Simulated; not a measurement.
# BaF16B4, r2SCAN: a self-consistent calculation at fixed positions

Program: an electronic-structure code (development build), plane waves with its own PAW datasets. The cell is a crystal's, with a point defect. It was generated, and needn't be a real material.

## Input

Lengths are in Å, energies in eV and positions fractional. Keys for the starting density, mixing and convergence are left out.

```yaml
crystal:
  lattice:
    - [0.039993, 4.891093, 0.20589]
    - [6.128061, -2.395638, -0.017998]
    - [3.364342, -0.33479, -8.789446]
  atoms:
    - { symbol: Ba, position: [0.002177, 0.007646, 0.500689] }
    - { symbol: F, position: [0.587464, 0.202701, 0.032268] }
    - { symbol: F, position: [0.599967, 0.202381, 0.52826] }
    - { symbol: F, position: [0.395359, 0.797073, 0.466543] }
    - { symbol: F, position: [0.402229, 0.80204, 0.96465] }
    - { symbol: F, position: [0.776623, 0.545892, 0.072664] }
    - { symbol: F, position: [0.776309, 0.54379, 0.579373] }
    - { symbol: F, position: [0.228982, 0.4646, 0.429672] }
    - { symbol: F, position: [0.225687, 0.459866, 0.927936] }
    - { symbol: F, position: [0.396896, 0.230776, 0.240639] }
    - { symbol: F, position: [0.384708, 0.234196, 0.729788] }
    - { symbol: F, position: [0.162883, 0.758032, 0.267377] }
    - { symbol: F, position: [0.156373, 0.775744, 0.76969] }
    - { symbol: F, position: [0.600459, 0.77442, 0.265631] }
    - { symbol: F, position: [0.619004, 0.763886, 0.763465] }
    - { symbol: F, position: [0.842252, 0.222829, 0.245728] }
    - { symbol: F, position: [0.85015, 0.228998, 0.737615] }
    - { symbol: B, position: [0.647033, 0.294188, 0.148388] }
    - { symbol: B, position: [0.653921, 0.301416, 0.647732] }
    - { symbol: B, position: [0.346597, 0.68577, 0.354826] }
    - { symbol: B, position: [0.350851, 0.691424, 0.855751] }
kpoints:
  mp_grid: { grid: [4, 3, 2], shift: [0.0, 0.5, 0.5] }
magnetization:
  spin_polarized: false
scf:
  occupations: { method: fermi_dirac, width: 0.0251 }
  lower_state_search: "off"
hamiltonian:
  pseudopotentials: { kind: paw }
  xc: r2scan
basis:
  ecutwfc: 500
```

## Result

- Free energy: -19559.7559 eV per cell, -931.4169 eV per atom (its zero depends on the PAW datasets)
- Energy extrapolated to zero smearing: -19559.7176 eV per cell
- Valence electrons: 134
- k-points at the start of the run: 12
- Spin: not polarised

Electrons near each atom are the smooth valence density's integral over a sphere (radii in Å: Ba 1.40, F 0.96, B 1.15). The spheres may overlap, only waves up to 11 Å⁻¹ are summed, and the values aren't ionic charges.

| Atom | Electrons |
|---|---|
| Ba 1 | 7.31 |
| F 2 | 6.76 |
| F 3 | 6.85 |
| F 4 | 6.85 |
| F 5 | 6.72 |
| F 6 | 6.70 |
| F 7 | 6.84 |
| F 8 | 6.94 |
| F 9 | 6.81 |
| F 10 | 6.83 |
| F 11 | 6.78 |
| F 12 | 6.89 |
| F 13 | 6.86 |
| F 14 | 6.81 |
| F 15 | 6.77 |
| F 16 | 6.88 |
| F 17 | 6.84 |
| B 18 | 5.99 |
| B 19 | 6.05 |
| B 20 | 7.30 |
| B 21 | 6.24 |

Long-wave Fourier components of the smooth valence density, as its integral over the cell times exp(-iG·r), in electrons:

| h k l | d, Å | Re | Im |
|---|---|---|---|
| 0 0 1 | 8.812 | -9.13 | 0.20 |
| 0 1 1 | 5.841 | -6.87 | 0.64 |
| 0 1 0 | 5.768 | -6.98 | 0.08 |
| 1 0 0 | 4.566 | -20.6 | -0.87 |
| 1 -1 0 | 4.423 | -20.8 | 0.63 |
| 0 0 2 | 4.406 | -7.30 | 1.71 |
| 1 -1 -1 | 4.330 | -5.87 | -3.00 |
| 0 1 2 | 4.290 | -26.3 | 0.35 |
| 0 1 -1 | 4.205 | -5.00 | 1.24 |
| 1 0 1 | 4.157 | -5.67 | 1.47 |
| 1 0 -1 | 3.959 | -4.47 | -1.43 |
| 1 -1 1 | 3.660 | -3.09 | 1.33 |
| 1 -1 -2 | 3.507 | 23.9 | 1.29 |
| 1 0 2 | 3.270 | 22.0 | -0.93 |

This state isn't known to be the ground state.
